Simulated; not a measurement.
# Se4CrNb2S, PBE: a self-consistent calculation at fixed positions

Program: an electronic-structure code (development build), plane waves with its own PAW datasets. The cell is a crystal's, with a point defect. It was generated, and needn't be a real material.

## Input

Lengths are in Å, energies in eV and positions fractional. Keys for the starting density, mixing and convergence are left out.

```yaml
crystal:
  lattice:
    - [0.003405, 3.527334, -0.081697]
    - [4.322239, -1.888739, 5.672034]
    - [3.123703, 0.131933, -5.49764]
  atoms:
    - { symbol: Se, position: [0.631388, 0.28076, 0.966497] }
    - { symbol: Se, position: [0.402644, 0.734976, 0.03114] }
    - { symbol: Cr, position: [0.02562, 0.015768, 0.002699] }
    - { symbol: Se, position: [0.850587, 0.807645, 0.539448] }
    - { symbol: Se, position: [0.110906, 0.236844, 0.447068] }
    - { symbol: Nb, position: [0.233879, 0.528828, 0.345535] }
    - { symbol: Nb, position: [0.760333, 0.477637, 0.673575] }
    - { symbol: S, position: [0.490085, 0.968161, 0.395653] }
kpoints:
  mp_grid: { grid: [5, 3, 3], shift: [0.0, 0.5, 0.0] }
magnetization:
  spin_polarized: false
scf:
  occupations: { method: fermi_dirac }
  lower_state_search: "off"
hamiltonian:
  pseudopotentials: { kind: paw }
  xc: pbe
basis:
  ecutwfc: 420
```

## Result

- Free energy: -35259.1375 eV per cell, -4407.3922 eV per atom (its zero depends on the PAW datasets)
- Energy extrapolated to zero smearing: -35258.9904 eV per cell
- Valence electrons: 110
- k-points at the start of the run: 23
- Spin: not polarised

Electrons near each atom are the smooth valence density's integral over a sphere (radii in Å: Se 1.40, Cr 1.40, Nb 1.40, S 1.32). The spheres may overlap, only waves up to 11 Å⁻¹ are summed, and the values aren't ionic charges.

| Atom | Electrons |
|---|---|
| Se 1 | 15.05 |
| Se 2 | 15.18 |
| Cr 3 | 13.09 |
| Se 4 | 15.31 |
| Se 5 | 15.54 |
| Nb 6 | 11.51 |
| Nb 7 | 11.50 |
| S 8 | 5.52 |

Long-wave Fourier components of the smooth valence density, as its integral over the cell times exp(-iG·r), in electrons:

| h k l | d, Å | Re | Im |
|---|---|---|---|
| 0 1 0 | 6.540 | -2.29 | -0.57 |
| 0 0 1 | 5.824 | -1.80 | -3.34 |
| 0 1 -1 | 5.548 | 8.21 | 1.50 |
| 0 1 1 | 3.695 | 8.57 | -3.55 |
| 0 2 -1 | 3.487 | 4.85 | -6.29 |
| 1 -1 0 | 3.421 | 10.0 | 5.58 |
| 1 0 0 | 3.385 | 6.49 | 2.02 |
| 0 2 0 | 3.270 | -15.2 | 6.50 |
| 0 1 -2 | 3.154 | -0.12 | 0.25 |
| 1 -1 1 | 3.134 | 2.93 | -3.90 |
| 1 0 -1 | 3.022 | -0.43 | -1.14 |
| 0 0 2 | 2.912 | 41.2 | 4.56 |
| 1 0 1 | 2.840 | -36.7 | -0.70 |
| 1 -2 1 | 2.813 | 29.5 | 6.00 |

This state isn't known to be the ground state.
